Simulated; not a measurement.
# B2Ru2Zr, PBE: a self-consistent calculation at fixed positions

Program: an electronic-structure code (development build), plane waves with its own PAW datasets. The cell is a known structure type with other elements put in, then strained and with its atoms displaced. It was generated, and needn't be a real material.

## Input

Lengths are in Å, energies in eV and positions fractional. Keys for the starting density, mixing and convergence are left out.

```yaml
crystal:
  lattice:
    - [0.002771, 3.748582, -0.000701]
    - [3.783987, 0.002771, -0.024394]
    - [1.921527, 1.876486, -4.333856]
  atoms:
    - { symbol: B, position: [0.342993, 0.366934, 0.234583] }
    - { symbol: B, position: [0.529144, 0.641697, 0.796897] }
    - { symbol: Ru, position: [0.683112, 0.275888, 0.480039] }
    - { symbol: Ru, position: [0.211632, 0.756431, 0.481404] }
    - { symbol: Zr, position: [0.990693, 0.028012, 0.02521] }
kpoints:
  mp_grid: { grid: [5, 5, 4], shift: [0.0, 0.5, 0.0] }
magnetization:
  spin_polarized: false
scf:
  occupations: { method: fermi_dirac }
  lower_state_search: "off"
hamiltonian:
  pseudopotentials: { kind: paw }
  xc: pbe
basis:
  ecutwfc: 420
```

## Result

- Free energy: -16254.6138 eV per cell, -3250.9228 eV per atom (its zero depends on the PAW datasets)
- Energy extrapolated to zero smearing: -16254.5613 eV per cell
- Valence electrons: 50
- k-points at the start of the run: 51
- Spin: not polarised

Electrons near each atom are the smooth valence density's integral over a sphere (radii in Å: B 1.15, Ru 1.40, Zr 1.40). The spheres may overlap, only waves up to 11 Å⁻¹ are summed, and the values aren't ionic charges.

| Atom | Electrons |
|---|---|
| B 1 | 3.23 |
| B 2 | 2.84 |
| Ru 3 | 15.71 |
| Ru 4 | 15.70 |
| Zr 5 | 10.19 |

Long-wave Fourier components of the smooth valence density, as its integral over the cell times exp(-iG·r), in electrons:

| h k l | d, Å | Re | Im |
|---|---|---|---|
| 0 0 1 | 4.321 | -15.7 | -4.43 |
| 0 1 1 | 3.483 | 4.83 | -1.90 |
| 0 1 0 | 3.450 | 3.29 | -1.04 |
| 1 0 1 | 3.439 | 6.42 | -0.52 |
| 1 0 0 | 3.438 | 2.42 | -1.36 |
| 1 1 1 | 2.665 | -9.07 | -6.72 |
| 1 -1 0 | 2.661 | -8.47 | -5.06 |
| 0 1 2 | 2.307 | 3.29 | -2.10 |
| 1 0 2 | 2.284 | 3.53 | -1.59 |
| 1 0 -1 | 2.284 | 5.61 | 1.36 |
| 0 1 -1 | 2.278 | 5.82 | -0.23 |
| 1 1 2 | 2.278 | 16.5 | 4.76 |
| 1 -1 -1 | 2.275 | 17.5 | 6.16 |
| 1 1 0 | 2.259 | 17.6 | 2.80 |

This state isn't known to be the ground state.
